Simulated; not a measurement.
# Be2Ir2, r2SCAN: a self-consistent calculation at fixed positions

Program: an electronic-structure code (development build), plane waves with its own PAW datasets. The cell is a known structure type with other elements put in, at an estimated volume. It was generated, and needn't be a real material.

## Input

Lengths are in Å, energies in eV and positions fractional. Keys for the starting density, mixing and convergence are left out.

```yaml
crystal:
  lattice:
    - [1.51053451, 2.61632145, 0.0]
    - [-1.51053451, 2.61632145, 0.0]
    - [0.0, 0.0, 4.90618933]
  atoms:
    - { symbol: Be, position: [0.33333, 0.33334, 0.0] }
    - { symbol: Be, position: [0.66666, 0.66667, 0.5] }
    - { symbol: Ir, position: [0.33333, 0.33334, 0.3773] }
    - { symbol: Ir, position: [0.66666, 0.66667, 0.8773] }
kpoints:
  mp_grid: { grid: [7, 7, 4], shift: [0.0, 0.0, 0.0] }
magnetization:
  spin_polarized: false
scf:
  occupations: { method: tetrahedron }
  lower_state_search: "off"
hamiltonian:
  pseudopotentials: { kind: paw }
  xc: r2scan
basis:
  ecutwfc: 500
```

## Result

- Free energy: -24075.1784 eV per cell, -6018.7946 eV per atom (its zero depends on the PAW datasets)
- Valence electrons: 38
- k-points at the start of the run: 24
- Spin: not polarised

Electrons near each atom are the smooth valence density's integral over a sphere (radii in Å: Be 1.31, Ir 1.40). The spheres may overlap, only waves up to 11 Å⁻¹ are summed, and the values aren't ionic charges.

| Atom | Electrons |
|---|---|
| Be 1 | 6.43 |
| Be 2 | 6.43 |
| Ir 3 | 16.90 |
| Ir 4 | 16.90 |

Long-wave Fourier components of the smooth valence density, as its integral over the cell times exp(-iG·r), in electrons:

| h k l | d, Å | Re | Im |
|---|---|---|---|
| 1 1 0 | 2.616 | -9.20 | 0.00 |
| 0 1 0 | 2.616 | -9.20 | 0.00 |
| 1 0 0 | 2.616 | -9.20 | 0.00 |
| 0 0 2 | 2.453 | 1.38 | 15.9 |
| 1 1 1 | 2.309 | 8.84 | -8.48 |
| 1 1 -1 | 2.309 | -8.84 | -8.48 |
| 0 1 1 | 2.309 | -8.84 | 8.48 |
| 0 1 -1 | 2.309 | 8.84 | 8.48 |
| 1 0 1 | 2.309 | -8.84 | 8.48 |
| 1 0 -1 | 2.309 | 8.84 | 8.48 |
| 0 1 2 | 1.790 | -0.15 | -4.63 |
| 0 1 -2 | 1.790 | -0.15 | 4.63 |
| 1 0 2 | 1.790 | -0.15 | -4.63 |
| 1 0 -2 | 1.790 | -0.15 | 4.63 |

This state isn't known to be the ground state.
